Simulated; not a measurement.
# Ba2AuBrO2Pt, r2SCAN: a self-consistent calculation at fixed positions

Program: an electronic-structure code (development build), plane waves with its own PAW datasets. The cell is a crystal's, with a point defect. It was generated, and needn't be a real material.

## Input

Lengths are in Å, energies in eV and positions fractional. Keys for the starting density, mixing and convergence are left out.

```yaml
crystal:
  lattice:
    - [4.511506, -0.106909, 0.025468]
    - [-2.348339, 3.878863, 0.054608]
    - [-2.22828, 1.506701, 10.309166]
  atoms:
    - { symbol: Ba, position: [0.755197, 0.271187, 0.246548] }
    - { symbol: Ba, position: [0.257163, 0.753864, 0.748543] }
    - { symbol: Au, position: [0.489802, 0.510306, 0.506851] }
    - { symbol: Br, position: [0.99169, 0.990512, 0.005389] }
    - { symbol: O, position: [0.433969, 0.569497, 0.319461] }
    - { symbol: O, position: [0.569596, 0.458887, 0.667099] }
    - { symbol: Pt, position: [0.114434, 0.95018, 0.459197] }
kpoints:
  mp_grid: { grid: [5, 5, 2], shift: [0.5, 0.0, 0.0] }
magnetization:
  spin_polarized: false
scf:
  occupations: { method: fermi_dirac }
  lower_state_search: "off"
hamiltonian:
  pseudopotentials: { kind: paw }
  xc: r2scan
basis:
  ecutwfc: 500
```

## Result

- Free energy: -41562.0340 eV per cell, -5937.4334 eV per atom (its zero depends on the PAW datasets)
- Energy extrapolated to zero smearing: -41562.0225 eV per cell
- Valence electrons: 76
- k-points at the start of the run: 26
- Spin: not polarised

Electrons near each atom are the smooth valence density's integral over a sphere (radii in Å: Ba 1.40, Au 1.40, Br 1.40, O 0.95, Pt 1.40). The spheres may overlap, only waves up to 11 Å⁻¹ are summed, and the values aren't ionic charges.

| Atom | Electrons |
|---|---|
| Ba 1 | 7.38 |
| Ba 2 | 7.37 |
| Au 3 | 19.24 |
| Br 4 | 6.09 |
| O 5 | 5.71 |
| O 6 | 6.00 |
| Pt 7 | 17.28 |

Long-wave Fourier components of the smooth valence density, as its integral over the cell times exp(-iG·r), in electrons:

| h k l | d, Å | Re | Im |
|---|---|---|---|
| 0 0 1 | 10.294 | -33.6 | -4.10 |
| 0 0 2 | 5.147 | 14.7 | 4.72 |
| 1 -1 -1 | 3.938 | -22.7 | 10.2 |
| 1 -1 0 | 3.835 | 22.1 | -9.36 |
| 1 0 0 | 3.787 | -9.18 | -9.21 |
| 0 1 0 | 3.775 | -7.28 | 6.09 |
| 0 1 1 | 3.740 | 4.47 | -8.11 |
| 1 0 -1 | 3.669 | 8.60 | 12.5 |
| 1 -1 -2 | 3.539 | 27.5 | -9.39 |
| 1 0 1 | 3.450 | 14.7 | 5.68 |
| 0 0 3 | 3.431 | -8.52 | -5.82 |
| 0 1 -1 | 3.377 | 13.6 | -1.59 |
| 1 -1 1 | 3.327 | -15.2 | 7.44 |
| 0 1 2 | 3.302 | 2.16 | 10.6 |

This state isn't known to be the ground state.
